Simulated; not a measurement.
# Mg18La6, r2SCAN: a self-consistent calculation at fixed positions

Program: an electronic-structure code (development build), plane waves with its own PAW datasets. The cell is a slab in vacuum. It was generated, and needn't be a real material.

## Input

Lengths are in Å, energies in eV and positions fractional. Keys for the starting density, mixing and convergence are left out.

```yaml
crystal:
  lattice:
    - [5.242133, 0.0, 0.0]
    - [-2.717702, -4.630187, 0.0]
    - [0.0, 0.0, 36.905927]
  atoms:
    - { symbol: Mg, position: [0.389137, 0.644057, 0.041712] }
    - { symbol: Mg, position: [0.131867, 0.034438, 0.156085] }
    - { symbol: Mg, position: [0.845166, 0.391315, 0.270214] }
    - { symbol: Mg, position: [0.571079, 0.795583, 0.384526] }
    - { symbol: Mg, position: [0.320893, 0.171627, 0.499403] }
    - { symbol: Mg, position: [0.054849, 0.566755, 0.610848] }
    - { symbol: La, position: [0.76114, 0.33958, 0.096488] }
    - { symbol: La, position: [0.499151, 0.722947, 0.213604] }
    - { symbol: La, position: [0.209412, 0.126659, 0.327039] }
    - { symbol: La, position: [0.967527, 0.504123, 0.439056] }
    - { symbol: La, position: [0.679658, 0.877834, 0.55256] }
    - { symbol: La, position: [0.428336, 0.275195, 0.666544] }
    - { symbol: Mg, position: [0.709897, 0.317347, 0.015646] }
    - { symbol: Mg, position: [0.453217, 0.678412, 0.126346] }
    - { symbol: Mg, position: [0.165725, 0.073427, 0.236617] }
    - { symbol: Mg, position: [0.87844, 0.424133, 0.354376] }
    - { symbol: Mg, position: [0.668871, 0.855032, 0.468899] }
    - { symbol: Mg, position: [0.357567, 0.213807, 0.58416] }
    - { symbol: Mg, position: [0.089789, 0.985954, 0.070885] }
    - { symbol: Mg, position: [0.820991, 0.370925, 0.186317] }
    - { symbol: Mg, position: [0.53391, 0.746395, 0.297752] }
    - { symbol: Mg, position: [0.234368, 0.121026, 0.413125] }
    - { symbol: Mg, position: [0.99663, 0.510424, 0.525895] }
    - { symbol: Mg, position: [0.72534, 0.907519, 0.642136] }
kpoints:
  mp_grid: { grid: [4, 4, 1], shift: [0.5, 0.5, 0.0] }
magnetization:
  spin_polarized: false
scf:
  occupations: { method: fermi_dirac }
  lower_state_search: "off"
hamiltonian:
  pseudopotentials: { kind: paw }
  xc: r2scan
basis:
  ecutwfc: 500
```

## Result

- Free energy: -72263.0300 eV per cell, -3010.9596 eV per atom (its zero depends on the PAW datasets)
- Energy extrapolated to zero smearing: -72262.8117 eV per cell
- Valence electrons: 246
- k-points at the start of the run: 8
- Spin: not polarised

Electrons near each atom are the smooth valence density's integral over a sphere (radii in Å: Mg 1.40, La 1.40). The spheres may overlap, only waves up to 11 Å⁻¹ are summed, and the values aren't ionic charges.

| Atom | Electrons |
|---|---|
| Mg 1 | 8.81 |
| Mg 2 | 8.85 |
| Mg 3 | 8.86 |
| Mg 4 | 8.86 |
| Mg 5 | 8.86 |
| Mg 6 | 8.84 |
| La 7 | 8.28 |
| La 8 | 8.29 |
| La 9 | 8.26 |
| La 10 | 8.27 |
| La 11 | 8.26 |
| La 12 | 8.18 |
| Mg 13 | 8.78 |
| Mg 14 | 8.92 |
| Mg 15 | 8.95 |
| Mg 16 | 8.95 |
| Mg 17 | 8.95 |
| Mg 18 | 8.95 |
| Mg 19 | 8.88 |
| Mg 20 | 8.92 |
| Mg 21 | 8.95 |
| Mg 22 | 8.96 |
| Mg 23 | 8.95 |
| Mg 24 | 8.95 |

Long-wave Fourier components of the smooth valence density, as its integral over the cell times exp(-iG·r), in electrons:

| h k l | d, Å | Re | Im |
|---|---|---|---|
| 0 0 1 | 36.906 | -52.1 | -80.3 |
| 0 0 2 | 18.453 | 21.2 | -47.8 |
| 0 0 3 | 12.302 | 5.60 | -1.15 |
| 0 0 4 | 9.226 | -13.0 | -15.2 |
| 0 0 5 | 7.381 | 6.69 | -21.9 |
| 0 0 6 | 6.151 | 4.64 | -4.36 |
| 0 0 7 | 5.272 | -10.8 | -6.85 |
| 0 1 0 | 4.630 | -0.61 | -8.65 |
| 0 0 8 | 4.613 | 4.30 | -15.2 |
| 1 -1 0 | 4.603 | 1.28 | 0.87 |
| 0 1 1 | 4.594 | -5.65 | 1.11 |
| 0 1 -1 | 4.594 | -6.55 | -0.71 |
| 1 -1 1 | 4.567 | -1.26 | -0.97 |
| 1 -1 -1 | 4.567 | -8.48 | -3.61 |

This state isn't known to be the ground state.
